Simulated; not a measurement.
# Cu4O2Cl4, PBE: a self-consistent calculation at fixed positions

Program: an electronic-structure code (development build), plane waves with its own PAW datasets. The cell is strained, with displaced atoms. It was generated, and needn't be a real material.

## Input

Lengths are in Å, energies in eV and positions fractional. Keys for the starting density, mixing and convergence are left out.

```yaml
crystal:
  lattice:
    - [0.066358, 4.887802, 3.855606]
    - [-0.054082, -4.855686, 3.814276]
    - [4.903265, 0.044764, -3.826963]
  atoms:
    - { symbol: Cu, position: [0.982564, 0.012978, 0.994033] }
    - { symbol: Cu, position: [0.510146, 0.003234, 0.525483] }
    - { symbol: Cu, position: [0.495332, 0.007918, 0.977211] }
    - { symbol: Cu, position: [0.537025, 0.5468, 0.538853] }
    - { symbol: O, position: [0.3835, 0.120767, 0.252055] }
    - { symbol: O, position: [0.631604, 0.88675, 0.763128] }
    - { symbol: Cl, position: [0.059364, 0.816715, 0.653934] }
    - { symbol: Cl, position: [0.692468, 0.432343, 0.860725] }
    - { symbol: Cl, position: [0.944549, 0.165172, 0.351466] }
    - { symbol: Cl, position: [0.318699, 0.565802, 0.145292] }
kpoints:
  mp_grid: { grid: [4, 4, 4], shift: [0.0, 0.5, 0.5] }
magnetization:
  spin_polarized: false
scf:
  occupations: { method: fermi_dirac }
  lower_state_search: "off"
hamiltonian:
  pseudopotentials: { kind: paw }
  xc: pbe
basis:
  ecutwfc: 420
```

## Result

- Free energy: -31952.8608 eV per cell, -3195.2861 eV per atom (its zero depends on the PAW datasets)
- Energy extrapolated to zero smearing: -31952.7262 eV per cell
- Valence electrons: 116
- k-points at the start of the run: 32
- Spin: not polarised

Electrons near each atom are the smooth valence density's integral over a sphere (radii in Å: Cu 1.40, O 0.95, Cl 1.28). The spheres may overlap, only waves up to 11 Å⁻¹ are summed, and the values aren't ionic charges.

| Atom | Electrons |
|---|---|
| Cu 1 | 18.81 |
| Cu 2 | 18.66 |
| Cu 3 | 18.71 |
| Cu 4 | 18.74 |
| O 5 | 5.50 |
| O 6 | 5.78 |
| Cl 7 | 6.21 |
| Cl 8 | 6.21 |
| Cl 9 | 6.21 |
| Cl 10 | 6.17 |

Long-wave Fourier components of the smooth valence density, as its integral over the cell times exp(-iG·r), in electrons:

| h k l | d, Å | Re | Im |
|---|---|---|---|
| 1 0 0 | 5.192 | -35.3 | 6.72 |
| 0 1 -1 | 5.150 | 36.5 | -8.13 |
| 1 0 -1 | 5.110 | 37.4 | 4.83 |
| 0 1 0 | 5.091 | 37.6 | 2.37 |
| 0 0 1 | 4.908 | 1.40 | 9.68 |
| 1 -1 0 | 4.870 | 0.13 | 3.54 |
| 1 1 -1 | 3.835 | 1.22 | 8.10 |
| 1 -1 1 | 3.501 | 3.02 | -0.47 |
| 1 -1 -1 | 3.415 | -3.85 | 1.26 |
| 1 1 0 | 3.026 | -0.38 | -4.65 |
| 2 0 -1 | 3.025 | -22.7 | 4.95 |
| 1 1 -2 | 3.017 | -2.03 | -0.58 |
| 0 2 -1 | 3.001 | 22.9 | -2.08 |
| 1 0 1 | 2.900 | 12.3 | -9.13 |

This state isn't known to be the ground state.
